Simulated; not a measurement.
# PdSn3, r2SCAN: a self-consistent calculation at fixed positions

Program: an electronic-structure code (development build), plane waves with its own PAW datasets. The cell is a crystal's, with a point defect. It was generated, and needn't be a real material.

## Input

Lengths are in Å, energies in eV and positions fractional. Keys for the starting density, mixing and convergence are left out.

```yaml
crystal:
  lattice:
    - [-0.011916, 4.810811, -0.064282]
    - [4.725249, -0.011916, 0.064198]
    - [2.281411, 2.474801, -5.485675]
  atoms:
    - { symbol: Pd, position: [0.6389, 0.649918, 0.720719] }
    - { symbol: Sn, position: [0.753546, 0.24878, 0.504932] }
    - { symbol: Sn, position: [0.246818, 0.727369, 0.507336] }
    - { symbol: Sn, position: [0.40957, 0.407857, 0.182] }
kpoints:
  mp_grid: { grid: [4, 4, 4], shift: [0.0, 0.0, 0.0] }
magnetization:
  spin_polarized: false
scf:
  occupations: { method: fermi_dirac }
  lower_state_search: "off"
hamiltonian:
  pseudopotentials: { kind: paw }
  xc: r2scan
basis:
  ecutwfc: 500
```

## Result

- Free energy: -25101.3956 eV per cell, -6275.3489 eV per atom (its zero depends on the PAW datasets)
- Energy extrapolated to zero smearing: -25101.3525 eV per cell
- Valence electrons: 60
- k-points at the start of the run: 36
- Spin: not polarised

Electrons near each atom are the smooth valence density's integral over a sphere (radii in Å: Pd 1.40, Sn 1.40). The spheres may overlap, only waves up to 11 Å⁻¹ are summed, and the values aren't ionic charges.

| Atom | Electrons |
|---|---|
| Pd 1 | 17.47 |
| Sn 2 | 12.24 |
| Sn 3 | 12.24 |
| Sn 4 | 12.28 |

Long-wave Fourier components of the smooth valence density, as its integral over the cell times exp(-iG·r), in electrons:

| h k l | d, Å | Re | Im |
|---|---|---|---|
| 0 0 1 | 5.483 | -21.1 | 5.81 |
| 1 0 1 | 4.449 | -18.5 | -5.54 |
| 0 1 0 | 4.382 | -18.7 | 5.93 |
| 1 0 0 | 4.361 | -17.7 | 5.50 |
| 0 1 1 | 4.296 | -17.5 | -4.89 |
| 1 -1 0 | 3.378 | 3.80 | 2.13 |
| 1 1 1 | 3.363 | 3.80 | -1.35 |
| 1 0 2 | 2.949 | 11.4 | 2.37 |
| 0 1 -1 | 2.930 | 12.8 | -2.85 |
| 1 -1 1 | 2.926 | 16.1 | 1.96 |
| 1 0 -1 | 2.873 | 10.6 | -2.24 |
| 1 1 0 | 2.867 | 16.0 | -2.61 |
| 1 1 2 | 2.866 | 17.4 | 3.99 |
| 0 1 2 | 2.853 | 9.74 | 1.63 |

This state isn't known to be the ground state.
